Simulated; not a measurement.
# Bi2O9SrTa2, PBE: a self-consistent calculation at fixed positions

Program: an electronic-structure code (development build), plane waves with its own PAW datasets. The cell is strained, with displaced atoms. It was generated, and needn't be a real material.

## Input

Lengths are in Å, energies in eV and positions fractional. Keys for the starting density, mixing and convergence are left out.

```yaml
crystal:
  lattice:
    - [-2.13300364, 1.61902067, 12.43992058]
    - [1.74871782, -2.24680058, 12.47795261]
    - [2.18009194, 2.29388889, -12.53797529]
  atoms:
    - { symbol: Bi, position: [0.19412118, 0.20222325, 0.99788228] }
    - { symbol: Bi, position: [0.79042291, 0.79310269, 0.98438825] }
    - { symbol: O, position: [0.51037053, 0.50059057, 0.01395336] }
    - { symbol: O, position: [0.34905766, 0.35201179, 0.00283295] }
    - { symbol: O, position: [0.65803152, 0.64624113, 0.00171063] }
    - { symbol: Sr, position: [0.00127625, 0.98806544, 0.99096749] }
    - { symbol: O, position: [0.75390131, 0.25465726, 0.50891185] }
    - { symbol: O, position: [0.25415832, 0.74611539, 0.49832159] }
    - { symbol: O, position: [0.56898518, 0.06069713, 0.48058593] }
    - { symbol: O, position: [0.07999434, 0.57098927, 0.50156422] }
    - { symbol: O, position: [0.44156967, 0.92111194, 0.51523487] }
    - { symbol: O, position: [0.91590529, 0.41594178, 0.48483785] }
    - { symbol: Ta, position: [0.41861915, 0.41589377, 0.00718503] }
    - { symbol: Ta, position: [0.59583497, 0.59129242, 0.00706871] }
kpoints:
  mp_grid: { grid: [5, 5, 6], shift: [0.5, 0.0, 0.5] }
magnetization:
  spin_polarized: false
scf:
  occupations: { method: fermi_dirac }
  lower_state_search: "off"
hamiltonian:
  pseudopotentials: { kind: paw }
  xc: pbe
basis:
  ecutwfc: 420
```

## Result

- Free energy: -53313.6350 eV per cell, -3808.1168 eV per atom (its zero depends on the PAW datasets)
- Energy extrapolated to zero smearing: -53313.6016 eV per cell
- Valence electrons: 120
- k-points at the start of the run: 75
- Spin: not polarised

Electrons near each atom are the smooth valence density's integral over a sphere (radii in Å: Bi 1.40, O 0.95, Sr 1.40, Ta 1.40). The spheres may overlap, only waves up to 11 Å⁻¹ are summed, and the values aren't ionic charges.

| Atom | Electrons |
|---|---|
| Bi 1 | 12.56 |
| Bi 2 | 12.58 |
| O 3 | 5.69 |
| O 4 | 6.00 |
| O 5 | 6.18 |
| Sr 6 | 8.07 |
| O 7 | 5.65 |
| O 8 | 5.66 |
| O 9 | 5.78 |
| O 10 | 5.79 |
| O 11 | 5.81 |
| O 12 | 5.82 |
| Ta 13 | 12.98 |
| Ta 14 | 13.21 |

Long-wave Fourier components of the smooth valence density, as the integral over the cell of the density times exp(-iG·r), in electrons:

| h k l | d, Å | Re | Im |
|---|---|---|---|
| 1 1 -1 | 12.443 | 1.68 | 0.04 |
| 2 2 -2 | 6.221 | 3.48 | 0.83 |
| 3 3 -3 | 4.148 | -20.7 | 1.24 |
| 1 0 -1 | 3.897 | -12.2 | -0.69 |
| 0 1 -1 | 3.891 | -12.5 | -1.46 |
| 0 1 0 | 3.861 | -13.9 | 0.97 |
| 1 0 0 | 3.832 | -13.5 | 1.72 |
| 1 2 -2 | 3.605 | -2.30 | 0.28 |
| 2 1 -2 | 3.591 | -4.39 | -0.67 |
| 1 2 -1 | 3.509 | -2.40 | 0.12 |
| 2 1 -1 | 3.470 | -4.06 | -0.80 |
| 2 3 -3 | 3.151 | 29.7 | -0.74 |
| 3 2 -3 | 3.128 | 28.7 | -0.81 |
| 4 4 -4 | 3.111 | -10.4 | -0.31 |

This state isn't known to be the ground state.
